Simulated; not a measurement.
# Li2Be2Si2O6, a composed functional: a self-consistent calculation at fixed positions

Program: an electronic-structure code (development build), plane waves with its own PAW datasets. The cell is a known structure type with other elements put in, then strained and with its atoms displaced. It was generated, and needn't be a real material.

## Input

Lengths are in Å, energies in eV and positions fractional. Keys for the starting density, mixing and convergence are left out.

```yaml
crystal:
  lattice:
    - [5.089857, 0.079276, 0.023766]
    - [2.568295, 4.501101, -0.082311]
    - [2.056227, 1.53113, 5.939359]
  atoms:
    - { symbol: Li, position: [0.705304, 0.114092, 0.17689] }
    - { symbol: Li, position: [0.274256, 0.853694, 0.85791] }
    - { symbol: Be, position: [0.396684, 0.67926, 0.340778] }
    - { symbol: Be, position: [0.660971, 0.285568, 0.676722] }
    - { symbol: Si, position: [0.084783, 0.409199, 0.247759] }
    - { symbol: Si, position: [0.911943, 0.594878, 0.737914] }
    - { symbol: O, position: [0.108048, 0.671285, 0.196378] }
    - { symbol: O, position: [0.917474, 0.280248, 0.781223] }
    - { symbol: O, position: [0.304017, 0.107992, 0.261578] }
    - { symbol: O, position: [0.675134, 0.902095, 0.761726] }
    - { symbol: O, position: [0.239388, 0.582466, 0.648105] }
    - { symbol: O, position: [0.725514, 0.40731, 0.33782] }
kpoints:
  mp_grid: { grid: [4, 4, 3], shift: [0.0, 0.5, 0.0] }
magnetization:
  spin_polarized: false
scf:
  occupations: { method: fermi_dirac }
  lower_state_search: "off"
hamiltonian:
  pseudopotentials: { kind: paw }
  xc: { exchange: { slater: 0.37, rpbe: 0.63 }, correlation: pbe }
basis:
  ecutwfc: 420
```

## Result

- Free energy: -5202.1024 eV per cell, -433.5085 eV per atom (its zero depends on the PAW datasets)
- Energy extrapolated to zero smearing: -5202.0940 eV per cell
- Valence electrons: 54
- k-points at the start of the run: 24
- Spin: not polarised

Electrons near each atom are the smooth valence density's integral over a sphere (radii in Å: Li 1.40, Be 1.31, Si 1.40, O 0.95). The spheres may overlap, only waves up to 11 Å⁻¹ are summed, and the values aren't ionic charges.

| Atom | Electrons |
|---|---|
| Li 1 | 2.95 |
| Li 2 | 2.96 |
| Be 3 | 2.89 |
| Be 4 | 2.59 |
| Si 5 | 8.85 |
| Si 6 | 7.89 |
| O 7 | 6.04 |
| O 8 | 5.90 |
| O 9 | 6.01 |
| O 10 | 5.93 |
| O 11 | 5.87 |
| O 12 | 5.83 |

Long-wave Fourier components of the smooth valence density, as its integral over the cell times exp(-iG·r), in electrons:

| h k l | d, Å | Re | Im |
|---|---|---|---|
| 0 0 1 | 5.960 | -2.13 | -0.28 |
| 0 1 0 | 4.348 | -5.10 | -0.82 |
| 1 0 0 | 4.307 | 5.38 | -0.84 |
| 1 1 1 | 4.239 | -2.34 | 0.17 |
| 1 1 0 | 4.112 | -0.56 | 1.03 |
| 0 1 1 | 3.961 | 1.10 | 2.61 |
| 1 0 1 | 3.843 | -3.36 | 1.29 |
| 1 0 -1 | 3.221 | 6.88 | -1.19 |
| 0 1 -1 | 3.188 | 9.14 | -0.11 |
| 1 1 2 | 3.037 | 19.0 | 0.89 |
| 0 0 2 | 2.980 | -23.6 | 0.10 |
| 1 1 -1 | 2.899 | -1.51 | 0.36 |
| 0 1 2 | 2.764 | 3.75 | 4.48 |
| 1 0 2 | 2.693 | -9.72 | -3.11 |

This state isn't known to be the ground state.
